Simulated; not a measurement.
# HoSbNi, LDA +U: a self-consistent calculation at fixed positions

Program: an electronic-structure code (development build), plane waves with its own PAW datasets. The cell is a crystal's, with a point defect. It was generated, and needn't be a real material.

## Input

Lengths are in Å, energies in eV and positions fractional. Keys for the starting density, mixing and convergence are left out.

```yaml
crystal:
  lattice:
    - [-0.029658, 3.178569, 3.109364]
    - [3.130923, 0.029556, 3.05015]
    - [3.18392, 3.172351, -0.02344]
  atoms:
    - { symbol: Ho, position: [0.258873, 0.233913, 0.264643] }
    - { symbol: Sb, position: [0.979503, 0.987727, 0.035398] }
    - { symbol: Ni, position: [0.507401, 0.530624, 0.477538] }
kpoints:
  mp_grid: { grid: [5, 5, 5], shift: [0.0, 0.0, 0.0] }
magnetization:
  spin_polarized: false
scf:
  occupations: { method: methfessel_paxton, width: 0.0338 }
hamiltonian:
  pseudopotentials: { kind: paw }
  xc: lda
  hubbard:
    projectors: all-electron-ortho-atomic
    sites: [{ species: Ni, l: d, u: 7.1, j: 0.82 }]
basis:
  ecutwfc: 420
```

## Result

- Free energy: -23203.1232 eV per cell, -7734.3744 eV per atom (its zero depends on the PAW datasets)
- Energy extrapolated to zero smearing: -23203.1236 eV per cell
- Valence electrons: 54
- k-points at the start of the run: 63
- Spin: not polarised

Electrons near each atom are the smooth valence density's integral over a sphere (radii in Å: Ho 1.40, Sb 1.40, Ni 1.38). The spheres may overlap, only waves up to 11 Å⁻¹ are summed, and the values aren't ionic charges.

| Atom | Electrons |
|---|---|
| Ho 1 | 19.40 |
| Sb 2 | 13.41 |
| Ni 3 | 17.65 |

Eigenvalues of the Hubbard occupation matrices (for one spin):

- Ni 3 3d: 0.86 0.87 0.94 0.94 0.94

Long-wave Fourier components of the smooth valence density, as its integral over the cell times exp(-iG·r), in electrons:

| h k l | d, Å | Re | Im |
|---|---|---|---|
| 1 0 0 | 3.664 | -5.53 | -13.2 |
| 0 0 1 | 3.653 | -6.11 | -19.6 |
| 1 1 1 | 3.617 | -3.84 | 16.5 |
| 0 1 0 | 3.572 | -2.88 | -11.4 |
| 0 1 1 | 3.171 | 9.15 | -2.20 |
| 1 0 1 | 3.160 | 9.29 | 2.55 |
| 1 1 0 | 3.091 | 8.57 | -2.07 |
| 1 1 2 | 2.247 | 28.7 | -2.56 |
| 1 0 -1 | 2.243 | 28.3 | 0.52 |
| 1 -1 0 | 2.230 | 28.4 | 0.37 |
| 2 1 1 | 2.223 | 28.4 | -1.99 |
| 0 1 -1 | 2.197 | 27.2 | 0.19 |
| 1 2 1 | 2.185 | 27.7 | -2.30 |
| 0 1 2 | 1.923 | -4.31 | 5.95 |

This state isn't known to be the ground state.
